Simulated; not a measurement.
# Pr2Mn4Si4, PBE +U: a self-consistent calculation at fixed positions

Program: an electronic-structure code (development build), plane waves with its own PAW datasets. The cell matches entry 1008545 of the Crystallography Open Database, at 1.023 times its volume per atom.

## Input

Lengths are in Å, energies in eV and positions fractional. Keys for the starting density, mixing and convergence are left out.

```yaml
crystal:
  lattice:
    - [-2.02491846, 2.02491846, 5.31597779]
    - [4.04983693, -4.04983693, 10.63195557]
    - [2.02491846, 2.02491846, -5.31597779]
  atoms:
    - { symbol: Pr, position: [0.0, 0.0, 0.0] }
    - { symbol: Pr, position: [0.0, 0.5, 0.0] }
    - { symbol: Mn, position: [0.75, 0.125, 0.5] }
    - { symbol: Mn, position: [0.75, 0.625, 0.5] }
    - { symbol: Mn, position: [0.25, 0.375, 0.5] }
    - { symbol: Mn, position: [0.25, 0.875, 0.5] }
    - { symbol: Si, position: [0.3807, 0.19035, 0.0] }
    - { symbol: Si, position: [0.3807, 0.69035, 0.0] }
    - { symbol: Si, position: [0.6193, 0.30965, 0.0] }
    - { symbol: Si, position: [0.6193, 0.80965, 0.0] }
kpoints:
  mp_grid: { grid: [5, 3, 6], shift: [0.5, 0.5, 0.0] }
magnetization:
  spin_polarized: true
scf:
  occupations: { method: fermi_dirac }
hamiltonian:
  pseudopotentials: { kind: paw }
  xc: pbe
  hubbard:
    projectors: all-electron-ortho-atomic
    sites:
      - { species: Mn, l: d, u_eff: 2.45 }
      - { species: Pr, l: f, u_eff: 5.03 }
basis:
  ecutwfc: 420
```

## Result

- Free energy: -32005.4863 eV per cell, -3200.5486 eV per atom (its zero depends on the PAW datasets)
- Energy extrapolated to zero smearing: -32005.3887 eV per cell
- Valence electrons: 102
- k-points at the start of the run: 46 (the crystal's symmetry wasn't imposed)
- Spin: collinear
- Total spin moment of the cell: about 0.0 μB

Electrons near each atom are the smooth valence density's integral over a sphere (radii in Å: Pr 1.40, Mn 1.40, Si 1.40). The spheres may overlap, only waves up to 11 Å⁻¹ are summed, and the values aren't ionic charges. The spin moments are the program's own, from other spheres that don't overlap.

| Atom | Electrons | Spin moment, μB |
|---|---|---|
| Pr 1 | 10.43 | -2.00 |
| Pr 2 | 10.43 | 2.00 |
| Mn 3 | 14.51 | -3.54 |
| Mn 4 | 14.51 | -3.54 |
| Mn 5 | 14.51 | 3.54 |
| Mn 6 | 14.51 | 3.54 |
| Si 7 | 3.66 | 0.00 |
| Si 8 | 3.66 | 0.00 |
| Si 9 | 3.66 | 0.00 |
| Si 10 | 3.66 | 0.00 |

Long-wave Fourier components of the smooth valence density, as its integral over the cell times exp(-iG·r), in electrons:

| h k l | d, Å | Re | Im |
|---|---|---|---|
| 1 2 -1 | 5.316 | -32.6 | 0.00 |
| 1 0 -1 | 3.785 | 9.35 | 0.00 |
| 0 2 0 | 3.785 | 9.35 | 0.00 |
| 0 2 -1 | 3.785 | 9.35 | 0.00 |
| 1 0 0 | 3.785 | 9.35 | 0.00 |
| 1 -2 0 | 2.864 | -26.1 | 0.00 |
| 0 0 1 | 2.864 | -26.2 | 0.00 |
| 2 2 -2 | 2.667 | 11.2 | 0.00 |
| 1 4 -2 | 2.667 | 11.2 | 0.00 |
| 1 4 -1 | 2.667 | 11.2 | 0.00 |
| 2 2 -1 | 2.667 | 11.2 | 0.00 |
| 2 4 -2 | 2.658 | 44.2 | 0.00 |
| 2 0 -1 | 2.521 | 45.2 | 0.00 |
| 0 4 -1 | 2.521 | 45.2 | 0.00 |

A later search on this cell and these settings reached a lower state, so the state above isn't the ground state. An open f shell has many self-consistent states, and a run often ends in a higher one.
